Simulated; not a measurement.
# NiO2H2F, r2SCAN: a self-consistent calculation at fixed positions

Program: an electronic-structure code (development build), plane waves with its own PAW datasets. The cell is a crystal's, with a point defect. It was generated, and needn't be a real material.

## Input

Lengths are in Å, energies in eV and positions fractional. Keys for the starting density, mixing and convergence are left out.

```yaml
crystal:
  lattice:
    - [3.430916, 0.025344, -0.090408]
    - [-1.69351, 2.841427, 0.090813]
    - [-0.133177, 0.077579, 5.001064]
  atoms:
    - { symbol: Ni, position: [0.01023, 0.971821, 0.979684] }
    - { symbol: O, position: [0.380251, 0.738565, 0.229128] }
    - { symbol: O, position: [0.647997, 0.345974, 0.802311] }
    - { symbol: H, position: [0.341391, 0.685873, 0.461585] }
    - { symbol: H, position: [0.692459, 0.369924, 0.565558] }
    - { symbol: F, position: [0.877809, 0.037169, 0.488243] }
kpoints:
  mp_grid: { grid: [6, 6, 4], shift: [0.5, 0.5, 0.5] }
magnetization:
  spin_polarized: false
scf:
  occupations: { method: gaussian, width: 0.0243 }
  lower_state_search: "off"
hamiltonian:
  pseudopotentials: { kind: paw }
  xc: r2scan
total_charge: 2
basis:
  ecutwfc: 500
```

## Result

- Free energy: -7826.9872 eV per cell, -1304.4979 eV per atom (its zero depends on the PAW datasets)
- Energy extrapolated to zero smearing: -7826.9860 eV per cell
- Valence electrons: 37
- k-points at the start of the run: 72
- Spin: not polarised

Electrons near each atom are the smooth valence density's integral over a sphere (radii in Å: Ni 1.38, O 0.95, H 0.66, F 0.96). The spheres may overlap, only waves up to 11 Å⁻¹ are summed, and the values aren't ionic charges.

| Atom | Electrons |
|---|---|
| Ni 1 | 16.61 |
| O 2 | 5.26 |
| O 3 | 5.35 |
| H 4 | 0.58 |
| H 5 | 0.56 |
| F 6 | 6.43 |

Long-wave Fourier components of the smooth valence density, as its integral over the cell times exp(-iG·r), in electrons:

| h k l | d, Å | Re | Im |
|---|---|---|---|
| 0 0 1 | 4.994 | 10.3 | 1.44 |
| 1 0 0 | 2.959 | 10.9 | 3.40 |
| 1 -1 0 | 2.917 | 11.1 | 0.42 |
| 0 1 0 | 2.853 | 14.7 | 1.83 |
| 1 -1 -1 | 2.589 | 1.61 | -10.3 |
| 1 0 -1 | 2.579 | 13.2 | -5.38 |
| 1 0 1 | 2.514 | 2.46 | -1.59 |
| 0 1 1 | 2.512 | 13.2 | 2.04 |
| 0 0 2 | 2.497 | 10.4 | 5.01 |
| 1 -1 1 | 2.454 | 15.5 | -5.12 |
| 0 1 -1 | 2.443 | 0.53 | 3.19 |
| 1 -1 -2 | 1.958 | 11.7 | -1.84 |
| 1 0 -2 | 1.937 | 17.1 | -0.56 |
| 0 1 2 | 1.909 | 15.8 | 2.29 |

This state isn't known to be the ground state.
